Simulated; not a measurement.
# F6Cr2K2, PBE +U: a self-consistent calculation at fixed positions

Program: an electronic-structure code (development build), plane waves with its own PAW datasets. The cell is strained, with displaced atoms. It was generated, and needn't be a real material.

## Input

Lengths are in Å, energies in eV and positions fractional. Keys for the starting density, mixing and convergence are left out.

```yaml
crystal:
  lattice:
    - [-3.01276, 3.004877, 4.008671]
    - [3.060181, -3.022007, 4.057374]
    - [2.95319, 2.962437, -4.021596]
  atoms:
    - { symbol: F, position: [0.751219, 0.24765, 0.493987] }
    - { symbol: F, position: [0.2667, 0.768619, 0.525114] }
    - { symbol: Cr, position: [0.51624, 0.000938, 0.515189] }
    - { symbol: Cr, position: [0.014411, 0.500871, 0.503092] }
    - { symbol: K, position: [0.228911, 0.265437, 0.994287] }
    - { symbol: K, position: [0.755835, 0.743086, 0.007252] }
    - { symbol: F, position: [0.724073, 0.229807, 0.954129] }
    - { symbol: F, position: [0.222235, 0.285069, 0.495051] }
    - { symbol: F, position: [0.263567, 0.759099, 0.03164] }
    - { symbol: F, position: [0.757931, 0.724539, 0.487132] }
kpoints:
  mp_grid: { grid: [4, 4, 4], shift: [0.5, 0.5, 0.0] }
magnetization:
  spin_polarized: false
scf:
  occupations: { method: methfessel_paxton, width: 0.1601 }
hamiltonian:
  pseudopotentials: { kind: paw }
  xc: pbe
  hubbard:
    projectors: all-electron-ortho-atomic
    sites: [{ species: Cr, l: d, u_eff: 6.66 }]
basis:
  ecutwfc: 420
```

## Result

- Free energy: -14679.2661 eV per cell, -1467.9266 eV per atom (its zero depends on the PAW datasets)
- Energy extrapolated to zero smearing: -14679.2661 eV per cell
- Valence electrons: 88
- k-points at the start of the run: 32
- Spin: not polarised

Electrons near each atom are the smooth valence density's integral over a sphere (radii in Å: F 0.96, Cr 1.40, K 1.40). The spheres may overlap, only waves up to 11 Å⁻¹ are summed, and the values aren't ionic charges.

| Atom | Electrons |
|---|---|
| F 1 | 6.75 |
| F 2 | 6.77 |
| Cr 3 | 13.58 |
| Cr 4 | 13.62 |
| K 5 | 7.82 |
| K 6 | 7.82 |
| F 7 | 6.77 |
| F 8 | 6.78 |
| F 9 | 6.73 |
| F 10 | 6.72 |

Eigenvalues of the Hubbard occupation matrices (for one spin):

- Cr 3 3d: 0.06 0.07 0.13 0.99 0.99
- Cr 4 3d: 0.06 0.07 0.13 0.99 0.99

Long-wave Fourier components of the smooth valence density, as its integral over the cell times exp(-iG·r), in electrons:

| h k l | d, Å | Re | Im |
|---|---|---|---|
| 0 1 0 | 4.848 | -1.42 | 0.13 |
| 0 1 -1 | 4.806 | -0.92 | -0.98 |
| 1 0 -1 | 4.793 | -0.24 | 0.69 |
| 1 0 0 | 4.787 | 0.40 | 0.26 |
| 1 -1 0 | 4.278 | -22.5 | 4.10 |
| 0 0 1 | 4.194 | -21.9 | 1.78 |
| 1 1 -1 | 4.033 | 21.5 | -0.64 |
| 1 -1 -1 | 3.006 | 18.3 | 0.83 |
| 1 -1 1 | 2.983 | 18.0 | -4.89 |
| 0 2 -1 | 2.951 | -18.1 | -2.33 |
| 2 0 -1 | 2.918 | -17.2 | 1.29 |
| 1 1 0 | 2.914 | -17.6 | 0.94 |
| 1 1 -2 | 2.899 | -17.5 | 0.29 |
| 1 -2 0 | 2.575 | -8.02 | -0.71 |

This state isn't known to be the ground state.
